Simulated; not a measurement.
# Rh5Ge, a composed functional: a self-consistent calculation at fixed positions

Program: an electronic-structure code (development build), plane waves with its own PAW datasets. The cell is a known structure type with other elements put in, at an estimated volume. It was generated, and needn't be a real material.

## Input

Lengths are in Å, energies in eV and positions fractional. Keys for the starting density, mixing and convergence are left out.

```yaml
crystal:
  lattice:
    - [4.965181, 0.0, 0.0]
    - [-2.482591, 4.299973, 0.0]
    - [0.0, 0.0, 4.07509]
  atoms:
    - { symbol: Rh, position: [0.5, 0.0, 0.5] }
    - { symbol: Rh, position: [0.5, 0.5, 0.5] }
    - { symbol: Rh, position: [0.0, 0.5, 0.5] }
    - { symbol: Ge, position: [0.0, 0.0, 0.0] }
    - { symbol: Rh, position: [0.3333, 0.6667, 0.0] }
    - { symbol: Rh, position: [0.6666, 0.3333, 0.0] }
kpoints:
  mp_grid: { grid: [4, 4, 5], shift: [0.0, 0.0, 0.0] }
magnetization:
  spin_polarized: false
scf:
  occupations: { method: fermi_dirac }
  lower_state_search: "off"
hamiltonian:
  pseudopotentials: { kind: paw }
  xc: { exchange: r2scan, correlation: pbe }
basis:
  ecutwfc: 500
```

## Result

- Free energy: -36372.8409 eV per cell, -6062.1402 eV per atom (its zero depends on the PAW datasets)
- Energy extrapolated to zero smearing: -36372.7365 eV per cell
- Valence electrons: 99
- k-points at the start of the run: 21
- Spin: not polarised

Electrons near each atom are the smooth valence density's integral over a sphere (radii in Å: Rh 1.40, Ge 1.40). The spheres may overlap, only waves up to 11 Å⁻¹ are summed, and the values aren't ionic charges.

| Atom | Electrons |
|---|---|
| Rh 1 | 16.86 |
| Rh 2 | 16.86 |
| Rh 3 | 16.86 |
| Ge 4 | 12.60 |
| Rh 5 | 16.67 |
| Rh 6 | 16.67 |

Long-wave Fourier components of the smooth valence density, as its integral over the cell times exp(-iG·r), in electrons:

| h k l | d, Å | Re | Im |
|---|---|---|---|
| 0 1 0 | 4.300 | -15.4 | 0.00 |
| 1 0 0 | 4.300 | -15.5 | 0.00 |
| 1 -1 0 | 4.300 | -15.5 | 0.00 |
| 0 0 1 | 4.075 | -1.93 | 0.00 |
| 0 1 1 | 2.958 | 9.45 | 0.00 |
| 0 1 -1 | 2.958 | 9.45 | 0.00 |
| 1 0 1 | 2.958 | 9.45 | 0.00 |
| 1 0 -1 | 2.958 | 9.45 | 0.00 |
| 1 -1 1 | 2.958 | 9.45 | 0.00 |
| 1 -1 -1 | 2.958 | 9.45 | 0.00 |
| 1 1 0 | 2.483 | 17.3 | 0.01 |
| 1 -2 0 | 2.483 | 17.3 | 0.01 |
| 2 -1 0 | 2.483 | 17.3 | 0.01 |
| 0 2 0 | 2.150 | 22.5 | 0.00 |

This state isn't known to be the ground state.
